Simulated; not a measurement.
# Br6Au2Rb2, a composed functional: a self-consistent calculation at fixed positions

Program: an electronic-structure code (development build), plane waves with its own PAW datasets. The cell is a slab in vacuum. It was generated, and needn't be a real material.

## Input

Lengths are in Å, energies in eV and positions fractional. Keys for the starting density, mixing and convergence are left out.

```yaml
crystal:
  lattice:
    - [12.547845, 0.0, 0.0]
    - [-2.083735, -8.321915, 0.0]
    - [0.0, 0.0, 12.052626]
  atoms:
    - { symbol: Br, position: [0.159078, 0.709136, 0.075942] }
    - { symbol: Br, position: [0.471488, 0.485331, 0.11646] }
    - { symbol: Au, position: [0.786814, 0.082538, 0.117019] }
    - { symbol: Rb, position: [0.4234, 0.884921, 0.200871] }
    - { symbol: Rb, position: [0.147325, 0.242485, 0.053372] }
    - { symbol: Au, position: [0.059992, 0.665371, 0.258239] }
    - { symbol: Br, position: [0.901461, 0.303148, 0.222316] }
    - { symbol: Br, position: [0.907426, 0.932921, 0.171088] }
    - { symbol: Br, position: [0.697502, 0.811258, 0.028692] }
    - { symbol: Br, position: [0.664908, 0.245654, 0.104509] }
kpoints:
  mp_grid: { grid: [2, 2, 1], shift: [0.0, 0.5, 0.0] }
magnetization:
  spin_polarized: false
scf:
  occupations: { method: fermi_dirac }
  lower_state_search: "off"
hamiltonian:
  pseudopotentials: { kind: paw }
  xc: { exchange: r2scan, correlation: pbesol }
basis:
  ecutwfc: 500
```

## Result

- Free energy: -49723.0091 eV per cell, -4972.3009 eV per atom (its zero depends on the PAW datasets)
- Energy extrapolated to zero smearing: -49722.9729 eV per cell
- Valence electrons: 98
- k-points at the start of the run: 2
- Spin: not polarised

Electrons near each atom are the smooth valence density's integral over a sphere (radii in Å: Br 1.40, Au 1.40, Rb 1.40). The spheres may overlap, only waves up to 11 Å⁻¹ are summed, and the values aren't ionic charges.

| Atom | Electrons |
|---|---|
| Br 1 | 6.08 |
| Br 2 | 6.03 |
| Au 3 | 18.05 |
| Rb 4 | 7.43 |
| Rb 5 | 7.43 |
| Au 6 | 17.61 |
| Br 7 | 6.13 |
| Br 8 | 6.26 |
| Br 9 | 6.03 |
| Br 10 | 6.21 |

Long-wave Fourier components of the smooth valence density, as its integral over the cell times exp(-iG·r), in electrons:

| h k l | d, Å | Re | Im |
|---|---|---|---|
| 1 0 0 | 12.172 | 21.1 | 13.8 |
| 0 0 1 | 12.053 | 50.4 | -66.7 |
| 1 0 1 | 8.564 | 8.89 | -5.83 |
| 1 0 -1 | 8.564 | -5.95 | 32.1 |
| 0 1 0 | 8.322 | 10.4 | 5.62 |
| 1 -1 0 | 7.810 | -18.9 | 16.4 |
| 0 1 1 | 6.848 | 19.3 | -11.6 |
| 0 1 -1 | 6.848 | 4.64 | -1.54 |
| 1 -1 1 | 6.554 | 8.41 | 39.7 |
| 1 -1 -1 | 6.554 | -3.89 | -3.43 |
| 1 1 0 | 6.204 | 14.6 | 26.4 |
| 2 0 0 | 6.086 | -0.55 | -5.94 |
| 0 0 2 | 6.026 | -12.9 | -48.1 |
| 2 -1 0 | 5.604 | -30.0 | -0.37 |

This state isn't known to be the ground state.
